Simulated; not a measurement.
# Ga2Ba2Ge2H2, PBE: a self-consistent calculation at fixed positions

Program: an electronic-structure code (development build), plane waves with its own PAW datasets. The cell is strained, with displaced atoms. It was generated, and needn't be a real material.

## Input

Lengths are in Å, energies in eV and positions fractional. Keys for the starting density, mixing and convergence are left out.

```yaml
crystal:
  lattice:
    - [2.106699, 3.670126, -5.104701]
    - [-2.13064, 3.667808, -0.01161]
    - [2.124727, 3.648253, 5.096455]
  atoms:
    - { symbol: Ga, position: [0.050094, 0.711165, 0.621029] }
    - { symbol: Ga, position: [0.552386, 0.653711, 0.117588] }
    - { symbol: Ba, position: [0.957984, 0.971763, 0.004405] }
    - { symbol: Ba, position: [0.45667, 0.989718, 0.442577] }
    - { symbol: Ge, position: [0.420956, 0.313643, 0.940343] }
    - { symbol: Ge, position: [0.972931, 0.347066, 0.400385] }
    - { symbol: H, position: [0.395207, 0.743704, 0.260551] }
    - { symbol: H, position: [0.902147, 0.628377, 0.813966] }
kpoints:
  mp_grid: { grid: [3, 5, 3], shift: [0.0, 0.0, 0.0] }
magnetization:
  spin_polarized: false
scf:
  occupations: { method: fermi_dirac }
  lower_state_search: "off"
hamiltonian:
  pseudopotentials: { kind: paw }
  xc: pbe
basis:
  ecutwfc: 420
```

## Result

- Free energy: -28088.4438 eV per cell, -3511.0555 eV per atom (its zero depends on the PAW datasets)
- Energy extrapolated to zero smearing: -28088.4399 eV per cell
- Valence electrons: 76
- k-points at the start of the run: 23
- Spin: not polarised

Electrons near each atom are the smooth valence density's integral over a sphere (radii in Å: Ga 1.40, Ba 1.40, Ge 1.40, H 0.66). The spheres may overlap, only waves up to 11 Å⁻¹ are summed, and the values aren't ionic charges.

| Atom | Electrons |
|---|---|
| Ga 1 | 12.23 |
| Ga 2 | 12.44 |
| Ba 3 | 7.49 |
| Ba 4 | 7.55 |
| Ge 5 | 13.16 |
| Ge 6 | 13.10 |
| H 7 | 0.80 |
| H 8 | 0.68 |

Long-wave Fourier components of the smooth valence density, as its integral over the cell times exp(-iG·r), in electrons:

| h k l | d, Å | Re | Im |
|---|---|---|---|
| 0 0 1 | 5.958 | 2.51 | -5.44 |
| 1 0 0 | 5.953 | 1.40 | -3.81 |
| 1 0 -1 | 5.101 | -29.1 | -5.26 |
| 1 1 0 | 3.924 | -2.83 | 1.41 |
| 0 1 1 | 3.909 | -3.78 | -0.43 |
| 0 1 0 | 3.680 | -9.86 | 1.64 |
| 1 0 1 | 3.667 | -16.4 | 6.92 |
| 1 1 1 | 3.663 | -12.1 | 8.34 |
| 1 0 -2 | 3.086 | -4.74 | -3.55 |
| 2 0 -1 | 3.084 | -1.85 | 9.45 |
| 1 1 -1 | 2.992 | 31.5 | 4.88 |
| 2 1 0 | 2.982 | 10.7 | 4.04 |
| 0 0 2 | 2.979 | 16.0 | 0.36 |
| 1 -1 -1 | 2.977 | 11.6 | -0.96 |

This state isn't known to be the ground state.
